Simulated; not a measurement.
# Pd2Ga3InTm2, PBE +U: a self-consistent calculation at fixed positions

Program: an electronic-structure code (development build), plane waves with its own PAW datasets. The cell is a crystal's, with a point defect. It was generated, and needn't be a real material.

## Input

Lengths are in Å, energies in eV and positions fractional. Keys for the starting density, mixing and convergence are left out.

```yaml
crystal:
  lattice:
    - [4.558884, -0.013854, -0.019501]
    - [2.295319, -5.142367, -0.036796]
    - [0.029445, -0.035634, -6.993833]
  atoms:
    - { symbol: Pd, position: [0.7632, 0.398953, 0.754355], spin: 1.0 }
    - { symbol: Pd, position: [0.283464, 0.568909, 0.210711], spin: 1.0 }
    - { symbol: Ga, position: [0.36712, 0.22899, 0.919425], spin: 0.0 }
    - { symbol: In, position: [0.636332, 0.717149, 0.455584], spin: 0.0 }
    - { symbol: Ga, position: [0.632107, 0.739111, 0.055674], spin: 0.0 }
    - { symbol: Ga, position: [0.359007, 0.223979, 0.57559], spin: 0.0 }
    - { symbol: Tm, position: [0.104914, 0.831151, 0.781493], spin: 2.0 }
    - { symbol: Tm, position: [0.871537, 0.191919, 0.214177], spin: 2.0 }
kpoints:
  mp_grid: { grid: [4, 4, 3], shift: [0.5, 0.5, 0.0] }
magnetization:
  spin_polarized: true
scf:
  occupations: { method: fermi_dirac }
hamiltonian:
  pseudopotentials: { kind: paw }
  xc: pbe
  hubbard: { projectors: atomic, sites: [{ species: Tm, l: f, u_eff: 3.73 }] }
basis:
  ecutwfc: 420
```

## Result

- Free energy: -56719.3200 eV per cell, -7089.9150 eV per atom (its zero depends on the PAW datasets)
- Energy extrapolated to zero smearing: -56719.2179 eV per cell
- Valence electrons: 134
- k-points at the start of the run: 24
- Spin: collinear
- Total spin moment of the cell: about 2.6 μB

Electrons near each atom are the smooth valence density's integral over a sphere (radii in Å: Pd 1.40, Ga 1.40, In 1.40, Tm 1.40). The spheres may overlap, only waves up to 11 Å⁻¹ are summed, and the values aren't ionic charges. The spin moments are the program's own, from other spheres that don't overlap.

| Atom | Electrons | Spin moment, μB |
|---|---|---|
| Pd 1 | 17.34 | 0.00 |
| Pd 2 | 17.39 | 0.00 |
| Ga 3 | 12.19 | 0.00 |
| In 4 | 11.58 | 0.00 |
| Ga 5 | 12.15 | 0.00 |
| Ga 6 | 11.99 | 0.00 |
| Tm 7 | 20.88 | 1.26 |
| Tm 8 | 20.88 | 1.28 |

Long-wave Fourier components of the smooth valence density, as its integral over the cell times exp(-iG·r), in electrons:

| h k l | d, Å | Re | Im |
|---|---|---|---|
| 0 0 1 | 6.993 | 13.3 | 4.63 |
| 0 1 0 | 5.135 | -9.39 | -4.63 |
| 1 1 0 | 4.176 | 19.0 | -4.69 |
| 0 1 1 | 4.160 | -1.58 | 7.33 |
| 1 0 0 | 4.157 | -1.75 | 1.28 |
| 0 1 -1 | 4.119 | 2.90 | -4.14 |
| 1 1 1 | 3.604 | 6.95 | -2.25 |
| 1 0 1 | 3.579 | 11.9 | 2.17 |
| 1 0 -1 | 3.568 | -4.64 | -4.41 |
| 1 1 -1 | 3.567 | 9.00 | 7.33 |
| 0 0 2 | 3.497 | -29.9 | -7.75 |
| 0 1 2 | 2.904 | -0.65 | 10.5 |
| 0 1 -2 | 2.877 | 12.5 | 1.82 |
| 1 2 0 | 2.745 | 1.34 | 6.12 |

This state isn't known to be the ground state. An open f shell has many self-consistent states, and a run often ends in a higher one.
